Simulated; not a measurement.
# Cu3BiS4, r2SCAN: a self-consistent calculation at fixed positions

Program: an electronic-structure code (development build), plane waves with its own PAW datasets. The cell is a known structure type with other elements put in, then strained and with its atoms displaced. It was generated, and needn't be a real material.

## Input

Lengths are in Å, energies in eV and positions fractional. Keys for the starting density, mixing and convergence are left out.

```yaml
crystal:
  lattice:
    - [-0.072367, 5.385512, -0.036142]
    - [5.400241, -0.072367, -0.015026]
    - [2.678907, 2.692581, -5.396457]
  atoms:
    - { symbol: Cu, position: [0.495449, 0.452223, 0.037759] }
    - { symbol: Bi, position: [0.992513, 0.982097, 0.014064] }
    - { symbol: S, position: [0.611615, 0.60684, 0.273983] }
    - { symbol: S, position: [0.41048, 0.875859, 0.706569] }
    - { symbol: S, position: [0.084156, 0.093145, 0.294613] }
    - { symbol: S, position: [0.890175, 0.399387, 0.744209] }
    - { symbol: Cu, position: [0.744072, 0.237676, 0.524338] }
    - { symbol: Cu, position: [0.270485, 0.782508, 0.481348] }
kpoints:
  mp_grid: { grid: [4, 4, 4], shift: [0.0, 0.0, 0.5] }
magnetization:
  spin_polarized: true
  magnetic_field: 21.28
scf:
  occupations: { method: fermi_dirac, width: 0.0839 }
hamiltonian:
  pseudopotentials: { kind: paw }
  xc: r2scan
basis:
  ecutwfc: 500
```

## Result

- Free energy: -35929.1707 eV per cell, -4491.1463 eV per atom (its zero depends on the PAW datasets)
- Energy extrapolated to zero smearing: -35929.1445 eV per cell
- Valence electrons: 96
- k-points at the start of the run: 32
- Spin: collinear, with every site's spin moment under 0.01 μB

Electrons near each atom are the smooth valence density's integral over a sphere (radii in Å: Cu 1.40, Bi 1.40, S 1.32). The spheres may overlap, only waves up to 11 Å⁻¹ are summed, and the values aren't ionic charges.

| Atom | Electrons |
|---|---|
| Cu 1 | 18.52 |
| Bi 2 | 13.03 |
| S 3 | 5.56 |
| S 4 | 5.51 |
| S 5 | 5.59 |
| S 6 | 5.43 |
| Cu 7 | 18.89 |
| Cu 8 | 19.02 |

Long-wave Fourier components of the smooth valence density, as its integral over the cell times exp(-iG·r), in electrons:

| h k l | d, Å | Re | Im |
|---|---|---|---|
| 0 0 1 | 5.370 | -9.10 | -4.38 |
| 1 0 1 | 4.839 | -6.67 | 3.36 |
| 0 1 1 | 4.835 | -7.16 | -1.90 |
| 0 1 0 | 4.812 | -0.53 | -3.27 |
| 1 0 0 | 4.787 | -8.49 | 1.22 |
| 1 -1 0 | 3.865 | -6.75 | -4.83 |
| 1 1 1 | 3.762 | -6.05 | 4.75 |
| 1 -1 1 | 3.145 | 49.6 | -19.7 |
| 1 -1 -1 | 3.129 | 52.6 | 11.5 |
| 1 1 2 | 3.101 | 52.1 | 4.33 |
| 1 1 0 | 3.062 | 50.8 | -7.52 |
| 1 0 2 | 3.000 | -0.57 | 5.51 |
| 0 1 2 | 2.992 | -8.61 | 1.78 |
| 0 1 -1 | 2.976 | -13.6 | -5.44 |

This state isn't known to be the ground state.
